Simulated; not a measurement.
# Ir4As12, PBE: a self-consistent calculation at fixed positions

Program: an electronic-structure code (development build), plane waves with its own PAW datasets. The cell is strained, with displaced atoms. It was generated, and needn't be a real material.

## Input

Lengths are in Å, energies in eV and positions fractional. Keys for the starting density, mixing and convergence are left out.

```yaml
crystal:
  lattice:
    - [-4.299952, 4.23424, 4.229283]
    - [4.267932, -4.258287, 4.221311]
    - [4.308864, 4.267199, -4.253331]
  atoms:
    - { symbol: Ir, position: [0.500092, 0.508261, 0.494978] }
    - { symbol: Ir, position: [0.00467, 0.997989, 0.495133] }
    - { symbol: Ir, position: [0.505792, 0.998013, 0.994091] }
    - { symbol: Ir, position: [0.998575, 0.501889, 0.007169] }
    - { symbol: As, position: [0.484486, 0.121524, 0.3506] }
    - { symbol: As, position: [0.786295, 0.159171, 0.627736] }
    - { symbol: As, position: [0.510172, 0.859042, 0.642583] }
    - { symbol: As, position: [0.206079, 0.855989, 0.342167] }
    - { symbol: As, position: [0.345798, 0.481695, 0.135675] }
    - { symbol: As, position: [0.657049, 0.784671, 0.150474] }
    - { symbol: As, position: [0.649871, 0.51328, 0.856747] }
    - { symbol: As, position: [0.351469, 0.217642, 0.864406] }
    - { symbol: As, position: [0.165363, 0.340729, 0.4932] }
    - { symbol: As, position: [0.150102, 0.645774, 0.790712] }
    - { symbol: As, position: [0.824428, 0.649534, 0.504248] }
    - { symbol: As, position: [0.842417, 0.340071, 0.198264] }
kpoints:
  mp_grid: { grid: [3, 3, 3], shift: [0.0, 0.0, 0.5] }
magnetization:
  spin_polarized: false
scf:
  occupations: { method: fermi_dirac }
  lower_state_search: "off"
hamiltonian:
  pseudopotentials: { kind: paw }
  xc: pbe
basis:
  ecutwfc: 420
```

## Result

- Free energy: -106019.4276 eV per cell, -6626.2142 eV per atom (its zero depends on the PAW datasets)
- Energy extrapolated to zero smearing: -106019.4232 eV per cell
- Valence electrons: 248
- k-points at the start of the run: 14
- Spin: not polarised

Electrons near each atom are the smooth valence density's integral over a sphere (radii in Å: Ir 1.40, As 1.40). The spheres may overlap, only waves up to 11 Å⁻¹ are summed, and the values aren't ionic charges.

| Atom | Electrons |
|---|---|
| Ir 1 | 16.47 |
| Ir 2 | 16.28 |
| Ir 3 | 16.22 |
| Ir 4 | 16.22 |
| As 5 | 14.38 |
| As 6 | 14.29 |
| As 7 | 14.26 |
| As 8 | 14.44 |
| As 9 | 14.38 |
| As 10 | 14.31 |
| As 11 | 14.28 |
| As 12 | 14.30 |
| As 13 | 14.33 |
| As 14 | 14.15 |
| As 15 | 14.39 |
| As 16 | 14.27 |

Long-wave Fourier components of the smooth valence density, as its integral over the cell times exp(-iG·r), in electrons:

| h k l | d, Å | Re | Im |
|---|---|---|---|
| 0 0 1 | 6.044 | -18.1 | -3.27 |
| 1 0 -1 | 6.042 | -14.5 | 0.42 |
| 1 -1 0 | 6.032 | -12.6 | 0.25 |
| 0 1 -1 | 6.010 | -21.3 | 2.05 |
| 0 1 0 | 5.997 | -17.8 | 0.11 |
| 1 0 0 | 5.976 | -22.5 | 0.94 |
| 1 -1 -1 | 4.288 | -29.6 | -0.73 |
| 1 -1 1 | 4.251 | -31.5 | -2.33 |
| 1 1 -1 | 4.225 | -28.0 | 4.64 |
| 1 0 -2 | 3.502 | -23.6 | 5.01 |
| 2 -1 -1 | 3.491 | -21.3 | -1.02 |
| 0 1 -2 | 3.486 | -14.2 | -7.33 |
| 1 -2 0 | 3.480 | -24.4 | -3.80 |
| 1 1 -2 | 3.478 | -18.0 | 1.21 |

This state isn't known to be the ground state.
